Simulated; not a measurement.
# Pd4Sm4H3, PBE: a self-consistent calculation at fixed positions

Program: an electronic-structure code (development build), plane waves with its own PAW datasets. The cell is a crystal's, with a point defect. It was generated, and needn't be a real material.

## Input

Lengths are in Å, energies in eV and positions fractional. Keys for the starting density, mixing and convergence are left out.

```yaml
crystal:
  lattice:
    - [7.240763, -0.062241, -0.022765]
    - [-0.062241, 7.279416, 0.02409]
    - [-0.010957, 0.011594, 3.506164]
  atoms:
    - { symbol: Pd, position: [0.399879, 0.887719, 0.034602] }
    - { symbol: Pd, position: [0.131509, 0.377497, 0.003903] }
    - { symbol: Pd, position: [0.643527, 0.152193, 0.034104] }
    - { symbol: Pd, position: [0.886087, 0.611274, 0.974194] }
    - { symbol: Sm, position: [0.158653, 0.688742, 0.496314] }
    - { symbol: Sm, position: [0.337825, 0.169674, 0.467561] }
    - { symbol: Sm, position: [0.843359, 0.309596, 0.509772] }
    - { symbol: Sm, position: [0.683934, 0.835585, 0.496033] }
    - { symbol: H, position: [0.003313, 0.002162, 0.998841] }
    - { symbol: H, position: [0.511616, 0.507786, 0.03483] }
    - { symbol: H, position: [0.012801, 0.994648, 0.375033] }
kpoints:
  mp_grid: { grid: [3, 3, 5], shift: [0.5, 0.0, 0.5] }
magnetization:
  spin_polarized: false
scf:
  occupations: { method: fermi_dirac }
  lower_state_search: "off"
hamiltonian:
  pseudopotentials: { kind: paw }
  xc: pbe
basis:
  ecutwfc: 420
```

## Result

- Free energy: -60899.7360 eV per cell, -5536.3396 eV per atom (its zero depends on the PAW datasets)
- Energy extrapolated to zero smearing: -60898.2725 eV per cell
- Valence electrons: 139
- k-points at the start of the run: 23
- Spin: not polarised

Electrons near each atom are the smooth valence density's integral over a sphere (radii in Å: Pd 1.40, Sm 1.40, H 0.66). The spheres may overlap, only waves up to 11 Å⁻¹ are summed, and the values aren't ionic charges.

| Atom | Electrons |
|---|---|
| Pd 1 | 17.63 |
| Pd 2 | 17.62 |
| Pd 3 | 17.70 |
| Pd 4 | 17.65 |
| Sm 5 | 13.94 |
| Sm 6 | 13.98 |
| Sm 7 | 14.11 |
| Sm 8 | 13.93 |
| H 9 | 0.49 |
| H 10 | 0.50 |
| H 11 | 0.59 |

Long-wave Fourier components of the smooth valence density, as its integral over the cell times exp(-iG·r), in electrons:

| h k l | d, Å | Re | Im |
|---|---|---|---|
| 0 1 0 | 7.279 | 2.10 | -3.91 |
| 1 0 0 | 7.240 | 3.38 | 2.71 |
| 1 -1 0 | 5.178 | -41.4 | -0.02 |
| 1 1 0 | 5.090 | -37.9 | 2.34 |
| 0 2 0 | 3.639 | -22.5 | 0.96 |
| 2 0 0 | 3.620 | -15.5 | 1.07 |
| 0 0 1 | 3.506 | 12.8 | -6.36 |
| 1 -2 0 | 3.274 | -8.03 | -0.70 |
| 2 -1 0 | 3.264 | 3.58 | -2.76 |
| 1 2 0 | 3.229 | 8.85 | -5.75 |
| 2 1 0 | 3.219 | -6.04 | 6.75 |
| 0 1 1 | 3.167 | -7.42 | -8.94 |
| 1 0 -1 | 3.163 | 1.19 | -5.32 |
| 0 1 -1 | 3.151 | -2.27 | 3.49 |

This state isn't known to be the ground state.
